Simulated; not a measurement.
# TbAs, r2SCAN: a self-consistent calculation at fixed positions

Program: an electronic-structure code (development build), plane waves with its own PAW datasets. The cell is a known structure type with other elements put in, at an estimated volume. It was generated, and needn't be a real material.

## Input

Lengths are in Å, energies in eV and positions fractional. Keys for the starting density, mixing and convergence are left out.

```yaml
crystal:
  lattice:
    - [0.0, 2.876788, 2.876788]
    - [2.876788, 0.0, 2.876788]
    - [2.876788, 2.876788, 0.0]
  atoms:
    - { symbol: Tb, position: [0.0, 0.0, 0.0] }
    - { symbol: As, position: [0.5, 0.5, 0.5] }
kpoints:
  mp_grid: { grid: [5, 5, 5], shift: [0.0, 0.0, 0.0] }
magnetization:
  spin_polarized: false
scf:
  occupations: { method: gaussian, width: 0.2089 }
  lower_state_search: standard
hamiltonian:
  pseudopotentials: { kind: paw }
  xc: r2scan
basis:
  ecutwfc: 500
```

## Result

- Free energy: -14819.1644 eV per cell, -7409.5822 eV per atom (its zero depends on the PAW datasets)
- Energy extrapolated to zero smearing: -14819.1513 eV per cell
- Valence electrons: 34
- k-points at the start of the run: 63 (the crystal's symmetry wasn't imposed)
- Spin: not polarised

Electrons near each atom are the smooth valence density's integral over a sphere (radii in Å: Tb 1.40, As 1.40). The spheres may overlap, only waves up to 11 Å⁻¹ are summed, and the values aren't ionic charges.

| Atom | Electrons |
|---|---|
| Tb 1 | 16.78 |
| As 2 | 14.33 |

Long-wave Fourier components of the smooth valence density, as its integral over the cell times exp(-iG·r), in electrons:

| h k l | d, Å | Re | Im |
|---|---|---|---|
| 0 0 1 | 3.322 | 1.59 | 0.00 |
| 0 1 0 | 3.322 | 1.58 | 0.00 |
| 1 0 0 | 3.322 | 1.59 | 0.00 |
| 1 1 1 | 3.322 | 1.59 | 0.00 |
| 0 1 1 | 2.877 | 21.0 | 0.00 |
| 1 0 1 | 2.877 | 21.0 | 0.00 |
| 1 1 0 | 2.877 | 21.0 | 0.00 |
| 0 1 -1 | 2.034 | 15.1 | 0.00 |
| 1 0 -1 | 2.034 | 15.0 | 0.00 |
| 1 1 2 | 2.034 | 15.0 | 0.00 |
| 1 2 1 | 2.034 | 15.1 | 0.00 |
| 1 -1 0 | 2.034 | 15.1 | 0.00 |
| 2 1 1 | 2.034 | 15.0 | 0.00 |
| 0 1 2 | 1.735 | 0.15 | 0.00 |

This state isn't known to be the ground state.
